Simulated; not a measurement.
# V2Rb2Br6, PBE: a self-consistent calculation at fixed positions

Program: an electronic-structure code (development build), plane waves with its own PAW datasets. The cell is disordered. It was generated, and needn't be a real material.

## Input

Lengths are in Å, energies in eV and positions fractional. Keys for the starting density, mixing and convergence are left out.

```yaml
crystal:
  lattice:
    - [7.226855, -0.129024, -0.474127]
    - [1.6643, 6.886948, -0.750349]
    - [0.255944, -0.262239, 6.587604]
  atoms:
    - { symbol: V, position: [0.384485, 0.997037, 0.489775] }
    - { symbol: V, position: [0.442957, 0.510934, 0.340667] }
    - { symbol: Rb, position: [0.115575, 0.829975, 0.854048] }
    - { symbol: Rb, position: [0.837421, 0.090015, 0.376952] }
    - { symbol: Br, position: [0.535118, 0.142253, 0.941301] }
    - { symbol: Br, position: [0.776568, 0.635645, 0.178491] }
    - { symbol: Br, position: [0.189128, 0.336654, 0.781414] }
    - { symbol: Br, position: [0.633026, 0.689539, 0.708685] }
    - { symbol: Br, position: [0.200476, 0.235275, 0.171033] }
    - { symbol: Br, position: [0.808824, 0.34149, 0.854809] }
kpoints:
  mp_grid: { grid: [3, 3, 3], shift: [0.0, 0.5, 0.0] }
magnetization:
  spin_polarized: false
scf:
  occupations: { method: fermi_dirac }
  lower_state_search: "off"
hamiltonian:
  pseudopotentials: { kind: paw }
  xc: pbe
basis:
  ecutwfc: 420
```

## Result

- Free energy: -29055.1313 eV per cell, -2905.5131 eV per atom (its zero depends on the PAW datasets)
- Energy extrapolated to zero smearing: -29054.7726 eV per cell
- Valence electrons: 86
- k-points at the start of the run: 14
- Spin: not polarised

Electrons near each atom are the smooth valence density's integral over a sphere (radii in Å: V 1.40, Rb 1.40, Br 1.40). The spheres may overlap, only waves up to 11 Å⁻¹ are summed, and the values aren't ionic charges.

| Atom | Electrons |
|---|---|
| V 1 | 11.47 |
| V 2 | 11.43 |
| Rb 3 | 7.44 |
| Rb 4 | 7.46 |
| Br 5 | 6.03 |
| Br 6 | 6.03 |
| Br 7 | 6.06 |
| Br 8 | 5.99 |
| Br 9 | 6.07 |
| Br 10 | 6.06 |

Long-wave Fourier components of the smooth valence density, as its integral over the cell times exp(-iG·r), in electrons:

| h k l | d, Å | Re | Im |
|---|---|---|---|
| 1 0 0 | 7.061 | -12.8 | -4.31 |
| 0 1 0 | 6.885 | 1.70 | -7.03 |
| 0 0 1 | 6.538 | -4.59 | -2.04 |
| 1 1 0 | 5.586 | -1.72 | -7.77 |
| 0 1 -1 | 5.088 | -4.21 | -7.99 |
| 1 0 1 | 4.807 | 13.2 | 10.9 |
| 1 0 -1 | 4.787 | 11.8 | -1.77 |
| 1 1 -1 | 4.483 | -5.81 | 10.3 |
| 1 -1 0 | 4.461 | 6.51 | -3.21 |
| 0 1 1 | 4.456 | -8.88 | 0.45 |
| 1 1 1 | 4.045 | 0.66 | 0.89 |
| 1 -1 1 | 3.846 | 4.68 | -18.3 |
| 1 -1 -1 | 3.542 | -6.19 | 5.21 |
| 2 0 0 | 3.531 | -2.65 | 8.35 |

This state isn't known to be the ground state.
